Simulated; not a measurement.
# Ir2LuPt2, r2SCAN +U with spin-orbit coupling: a self-consistent calculation at fixed positions

Program: an electronic-structure code (development build), plane waves with its own PAW datasets. The cell is a known structure type with other elements put in, then strained and with its atoms displaced. It was generated, and needn't be a real material.

## Input

Lengths are in Å, energies in eV and positions fractional. Keys for the starting density, mixing and convergence are left out.

```yaml
crystal:
  lattice:
    - [0.058098, 3.921856, -0.011251]
    - [4.032171, 0.058098, 0.037451]
    - [1.999688, 2.003629, -5.262279]
  atoms:
    - { symbol: Ir, position: [0.338258, 0.352629, 0.276805] }
    - { symbol: Ir, position: [0.662572, 0.694246, 0.717131] }
    - { symbol: Lu, position: [0.933218, 0.994325, 0.021986] }
    - { symbol: Pt, position: [0.743497, 0.242352, 0.49873] }
    - { symbol: Pt, position: [0.317995, 0.743825, 0.511845] }
kpoints:
  mp_grid: { grid: [5, 5, 4], shift: [0.0, 0.0, 0.0] }
magnetization:
  noncollinear: true
  spin_orbit: true
scf:
  occupations: { method: fermi_dirac }
hamiltonian:
  pseudopotentials: { kind: paw_fr }
  xc: r2scan
  hubbard:
    projectors: all-electron-ortho-atomic
    sites: [{ species: Lu, l: f, u: 6.97, j: 0.72 }]
basis:
  ecutwfc: 500
```

## Result

- Free energy: -63584.1686 eV per cell, -12716.8337 eV per atom (its zero depends on the PAW datasets)
- Energy extrapolated to zero smearing: -63584.1078 eV per cell
- Valence electrons: 95
- k-points at the start of the run: 51
- Spin: spinor wavefunctions, with every site's spin moment under 0.01 μB

Electrons near each atom are the smooth valence density's integral over a sphere (radii in Å: Ir 1.40, Lu 1.40, Pt 1.40). The spheres may overlap, only waves up to 11 Å⁻¹ are summed, and the values aren't ionic charges.

| Atom | Electrons |
|---|---|
| Ir 1 | 16.78 |
| Ir 2 | 17.26 |
| Lu 3 | 22.82 |
| Pt 4 | 18.27 |
| Pt 5 | 18.24 |

Eigenvalues of the Hubbard occupation matrices (spin and orbital together):

- Lu 3 4f: 1.00 1.00 1.00 1.00 1.00 1.00 1.00 1.00 1.00 1.00 1.00 1.00 1.00 1.00

Long-wave Fourier components of the smooth valence density, as its integral over the cell times exp(-iG·r), in electrons:

| h k l | d, Å | Re | Im |
|---|---|---|---|
| 0 0 1 | 5.275 | -13.9 | -2.11 |
| 0 1 0 | 3.788 | 8.02 | 2.39 |
| 0 1 1 | 3.743 | -0.47 | 0.38 |
| 1 0 1 | 3.682 | 7.53 | 3.53 |
| 1 0 0 | 3.668 | -0.80 | 8.92 |
| 1 1 1 | 2.852 | 14.0 | 6.49 |
| 1 -1 0 | 2.770 | 14.2 | 13.4 |
| 0 1 -1 | 2.674 | 33.0 | 0.05 |
| 0 0 2 | 2.637 | 18.0 | -6.23 |
| 0 1 2 | 2.626 | 30.0 | -5.22 |
| 1 0 2 | 2.625 | 23.7 | 4.23 |
| 1 0 -1 | 2.610 | 32.8 | 7.38 |
| 1 1 0 | 2.518 | 22.9 | 5.36 |
| 1 1 2 | 2.500 | 33.8 | -1.19 |

This state isn't known to be the ground state.
